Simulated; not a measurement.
# Li2Rb4P2O8C, r2SCAN: a self-consistent calculation at fixed positions

Program: an electronic-structure code (development build), plane waves with its own PAW datasets. The cell is a crystal's, with a point defect. It was generated, and needn't be a real material.

## Input

Lengths are in Å, energies in eV and positions fractional. Keys for the starting density, mixing and convergence are left out.

```yaml
crystal:
  lattice:
    - [5.831595, -0.051498, 0.006221]
    - [2.967768, -5.586739, 0.025852]
    - [-0.008566, 0.03103, -7.981712]
  atoms:
    - { symbol: Li, position: [0.703545, 0.585923, 0.983626] }
    - { symbol: Li, position: [0.310845, 0.406628, 0.477366] }
    - { symbol: Rb, position: [0.11344, 0.780385, 0.1941] }
    - { symbol: Rb, position: [0.892008, 0.209382, 0.708232] }
    - { symbol: Rb, position: [0.415587, 0.127027, 0.068683] }
    - { symbol: Rb, position: [0.564214, 0.867865, 0.566157] }
    - { symbol: P, position: [0.199363, 0.603762, 0.747934] }
    - { symbol: P, position: [0.787815, 0.377704, 0.266517] }
    - { symbol: O, position: [0.115842, 0.73045, 0.588882] }
    - { symbol: O, position: [0.858436, 0.288296, 0.089308] }
    - { symbol: O, position: [0.346114, 0.333096, 0.729493] }
    - { symbol: O, position: [0.686984, 0.67033, 0.240192] }
    - { symbol: O, position: [0.376405, 0.697057, 0.857387] }
    - { symbol: O, position: [0.628124, 0.312878, 0.363997] }
    - { symbol: O, position: [0.938445, 0.692846, 0.85679] }
    - { symbol: O, position: [0.066236, 0.297695, 0.349456] }
    - { symbol: C, position: [0.032164, 0.467117, 0.928827] }
kpoints:
  mp_grid: { grid: [4, 3, 3], shift: [0.5, 0.0, 0.0] }
magnetization:
  spin_polarized: false
scf:
  occupations: { method: fermi_dirac }
  lower_state_search: "off"
hamiltonian:
  pseudopotentials: { kind: paw }
  xc: r2scan
total_charge: -2
basis:
  ecutwfc: 500
```

## Result

- Free energy: -19829.4686 eV per cell, -1166.4393 eV per atom (its zero depends on the PAW datasets)
- Energy extrapolated to zero smearing: -19829.4077 eV per cell
- Valence electrons: 106
- k-points at the start of the run: 18
- Spin: not polarised

Electrons near each atom are the smooth valence density's integral over a sphere (radii in Å: Li 1.40, Rb 1.40, P 1.39, O 0.95, C 1.06). The spheres may overlap, only waves up to 11 Å⁻¹ are summed, and the values aren't ionic charges.

| Atom | Electrons |
|---|---|
| Li 1 | 4.32 |
| Li 2 | 3.56 |
| Rb 3 | 7.55 |
| Rb 4 | 7.58 |
| Rb 5 | 7.61 |
| Rb 6 | 7.53 |
| P 7 | 9.79 |
| P 8 | 9.97 |
| O 9 | 6.03 |
| O 10 | 5.99 |
| O 11 | 5.96 |
| O 12 | 5.82 |
| O 13 | 5.81 |
| O 14 | 6.07 |
| O 15 | 6.10 |
| O 16 | 5.87 |
| C 17 | 4.34 |

Long-wave Fourier components of the smooth valence density, as its integral over the cell times exp(-iG·r), in electrons:

| h k l | d, Å | Re | Im |
|---|---|---|---|
| 0 0 1 | 7.981 | 3.44 | 1.53 |
| 0 1 0 | 5.560 | -15.8 | -0.97 |
| 1 1 0 | 5.203 | -0.46 | -0.56 |
| 1 0 0 | 5.126 | 6.84 | -0.42 |
| 0 1 -1 | 4.579 | 4.86 | 2.84 |
| 0 1 1 | 4.545 | -11.2 | 0.83 |
| 1 1 -1 | 4.370 | 9.01 | -4.19 |
| 1 1 1 | 4.348 | -15.9 | -4.77 |
| 1 0 1 | 4.317 | 15.2 | 1.93 |
| 1 0 -1 | 4.309 | -7.82 | 0.32 |
| 0 0 2 | 3.991 | -10.7 | -2.07 |
| 0 1 -2 | 3.254 | 4.26 | 12.8 |
| 0 1 2 | 3.230 | 6.43 | -12.6 |
| 1 1 -2 | 3.175 | -9.46 | 1.31 |

This state isn't known to be the ground state.
